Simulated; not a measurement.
# BiTe2I, r2SCAN: a self-consistent calculation at fixed positions

Program: an electronic-structure code (development build), plane waves with its own PAW datasets. The cell is a known structure type with other elements put in, at an estimated volume. It was generated, and needn't be a real material.

## Input

Lengths are in Å, energies in eV and positions fractional. Keys for the starting density, mixing and convergence are left out.

```yaml
crystal:
  lattice:
    - [1.292701, -4.464064, 0.0]
    - [1.292701, -2.044862, -3.968174]
    - [8.354149, 0.0, 0.0]
  atoms:
    - { symbol: Bi, position: [0.5, 0.5, 0.5] }
    - { symbol: Te, position: [0.75, 0.75, 0.75] }
    - { symbol: Te, position: [0.25, 0.25, 0.25] }
    - { symbol: I, position: [0.0, 0.0, 0.0] }
kpoints:
  mp_grid: { grid: [5, 5, 3], shift: [0.5, 0.5, 0.5] }
magnetization:
  spin_polarized: false
scf:
  occupations: { method: gaussian, width: 0.0194 }
  lower_state_search: "off"
hamiltonian:
  pseudopotentials: { kind: paw }
  xc: r2scan
basis:
  ecutwfc: 500
```

## Result

- Free energy: -33928.3377 eV per cell, -8482.0844 eV per atom (its zero depends on the PAW datasets)
- Energy extrapolated to zero smearing: -33928.3373 eV per cell
- Valence electrons: 64
- k-points at the start of the run: 24
- Spin: not polarised

Electrons near each atom are the smooth valence density's integral over a sphere (radii in Å: Bi 1.40, Te 1.40, I 1.40). The spheres may overlap, only waves up to 11 Å⁻¹ are summed, and the values aren't ionic charges.

| Atom | Electrons |
|---|---|
| Bi 1 | 12.60 |
| Te 2 | 13.93 |
| Te 3 | 13.93 |
| I 4 | 14.97 |

Long-wave Fourier components of the smooth valence density, as its integral over the cell times exp(-iG·r), in electrons:

| h k l | d, Å | Re | Im |
|---|---|---|---|
| 0 0 1 | 7.912 | 2.16 | 0.00 |
| 0 1 0 | 3.968 | 2.30 | 0.00 |
| 1 0 0 | 3.968 | 2.30 | 0.00 |
| 1 1 1 | 3.968 | 2.30 | 0.00 |
| 0 0 2 | 3.956 | -0.63 | 0.00 |
| 1 1 0 | 3.812 | -0.65 | 0.00 |
| 0 1 1 | 3.812 | -0.65 | 0.00 |
| 1 0 1 | 3.812 | -0.65 | 0.00 |
| 0 1 -1 | 3.331 | 40.0 | 0.00 |
| 1 1 2 | 3.331 | 40.0 | 0.00 |
| 1 0 -1 | 3.331 | 40.0 | 0.00 |
| 0 1 2 | 3.070 | 2.28 | 0.00 |
| 1 1 -1 | 3.070 | 2.28 | 0.00 |
| 1 0 2 | 3.070 | 2.28 | 0.00 |

This state isn't known to be the ground state.
